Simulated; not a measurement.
# NCH3, r2SCAN: a self-consistent calculation at fixed positions

Program: an electronic-structure code (development build), plane waves with its own PAW datasets. The system is an isolated atom, molecule or cluster in a periodic box.

## Input

Lengths are in Å, energies in eV and positions fractional. Keys for the starting density, mixing and convergence are left out.

```yaml
crystal:
  lattice:
    - [11.52244, 0.0, 0.0]
    - [0.0, 12.76249, 0.0]
    - [0.0, 0.0, 11.905023]
  atoms:
    - { symbol: "N", position: [0.489962357, 0.459727727, 0.42682503] }
    - { symbol: C, position: [0.508538468, 0.533673577, 0.487020858] }
    - { symbol: H, position: [0.440997024, 0.398148164, 0.446273929] }
    - { symbol: H, position: [0.559002976, 0.601851836, 0.468657215] }
    - { symbol: H, position: [0.469866756, 0.536057782, 0.57317497] }
kpoints:
  mp_grid: { grid: [1, 1, 1], shift: [0.0, 0.0, 0.0] }
magnetization:
  spin_polarized: false
scf:
  occupations: { method: fermi_dirac }
  lower_state_search: "off"
hamiltonian:
  pseudopotentials: { kind: paw }
  xc: r2scan
basis:
  ecutwfc: 500
```

## Result

- Free energy: -683.5353 eV per cell, -136.7071 eV per atom (its zero depends on the PAW datasets)
- Energy extrapolated to zero smearing: -683.5353 eV per cell
- Valence electrons: 12
- k-points at the start of the run: 1
- Spin: not polarised

Electrons near each atom are the smooth valence density's integral over a sphere (radii in Å: N 1.02, C 1.06, H 0.66). The spheres may overlap, only waves up to 11 Å⁻¹ are summed, and the values aren't ionic charges.

| Atom | Electrons |
|---|---|
| N 1 | 5.56 |
| C 2 | 4.98 |
| H 3 | 1.00 |
| H 4 | 0.91 |
| H 5 | 0.86 |

Long-wave Fourier components of the smooth valence density, as its integral over the cell times exp(-iG·r), in electrons:

| h k l | d, Å | Re | Im |
|---|---|---|---|
| 0 1 0 | 12.762 | -11.1 | -0.21 |
| 0 0 1 | 11.905 | -10.9 | -2.68 |
| 1 0 0 | 11.522 | -11.5 | -0.22 |
| 0 1 1 | 8.706 | 9.38 | 2.54 |
| 0 1 -1 | 8.706 | 10.7 | -2.38 |
| 1 1 0 | 8.553 | 10.2 | 0.45 |
| 1 -1 0 | 8.553 | 11.0 | 0.00 |
| 1 0 1 | 8.280 | 10.3 | 2.74 |
| 1 0 -1 | 8.280 | 10.4 | -2.40 |
| 1 1 1 | 6.946 | -8.53 | -2.49 |
| 1 1 -1 | 6.946 | -9.91 | 1.97 |
| 1 -1 1 | 6.946 | -10.6 | -2.58 |
| 1 -1 -1 | 6.946 | -9.40 | 2.41 |
| 0 2 0 | 6.381 | 8.69 | 0.42 |

This state isn't known to be the ground state.
